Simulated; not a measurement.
# Ag2, a composed functional: a self-consistent calculation at fixed positions

Program: an electronic-structure code (development build), plane waves with its own PAW datasets. The system is an isolated atom, molecule or cluster in a periodic box.

## Input

Lengths are in Å, energies in eV and positions fractional. Keys for the starting density, mixing and convergence are left out.

```yaml
crystal:
  lattice:
    - [10.686517, 0.0, 0.0]
    - [0.0, 11.593916, 0.0]
    - [0.0, 0.0, 13.425024]
  atoms:
    - { symbol: Ag, position: [0.308102, 0.319812, 0.782821] }
    - { symbol: Ag, position: [0.505981, 0.106919, 0.902512] }
kpoints:
  mp_grid: { grid: [1, 1, 1], shift: [0.0, 0.0, 0.0] }
magnetization:
  spin_polarized: false
scf:
  occupations: { method: gaussian, width: 0.0195 }
  lower_state_search: "off"
hamiltonian:
  pseudopotentials: { kind: paw }
  xc:
    exchange: { pbe: { weight: 1.0, kappa: 0.518, mu: 0.1176 } }
    correlation: pbesol
basis:
  ecutwfc: 420
```

## Result

- Free energy: -15023.5539 eV per cell, -7511.7770 eV per atom (its zero depends on the PAW datasets)
- Energy extrapolated to zero smearing: -15023.5539 eV per cell
- Valence electrons: 38
- k-points at the start of the run: 1
- Spin: not polarised

Electrons near each atom are the smooth valence density's integral over a sphere (radii in Å: Ag 1.40). The spheres may overlap, only waves up to 11 Å⁻¹ are summed, and the values aren't ionic charges.

| Atom | Electrons |
|---|---|
| Ag 1 | 17.78 |
| Ag 2 | 17.78 |

Long-wave Fourier components of the smooth valence density, as its integral over the cell times exp(-iG·r), in electrons:

| h k l | d, Å | Re | Im |
|---|---|---|---|
| 0 0 1 | 13.425 | 19.0 | 28.8 |
| 0 1 0 | 11.594 | 6.61 | -28.2 |
| 1 0 0 | 10.687 | -24.9 | -16.4 |
| 0 1 1 | 8.775 | 32.3 | -11.9 |
| 0 1 -1 | 8.775 | -12.5 | -13.2 |
| 1 0 1 | 8.361 | 0.04 | -19.5 |
| 1 0 -1 | 8.361 | -31.9 | 13.7 |
| 1 1 0 | 7.858 | -25.8 | 24.3 |
| 1 -1 0 | 7.858 | 3.47 | -9.41 |
| 1 1 1 | 6.782 | -32.0 | -7.56 |
| 1 1 -1 | 6.782 | 5.49 | 31.2 |
| 1 -1 1 | 6.782 | -2.98 | 0.69 |
| 1 -1 -1 | 6.782 | -12.6 | -17.1 |
| 0 0 2 | 6.713 | -10.0 | 23.3 |

This state isn't known to be the ground state.
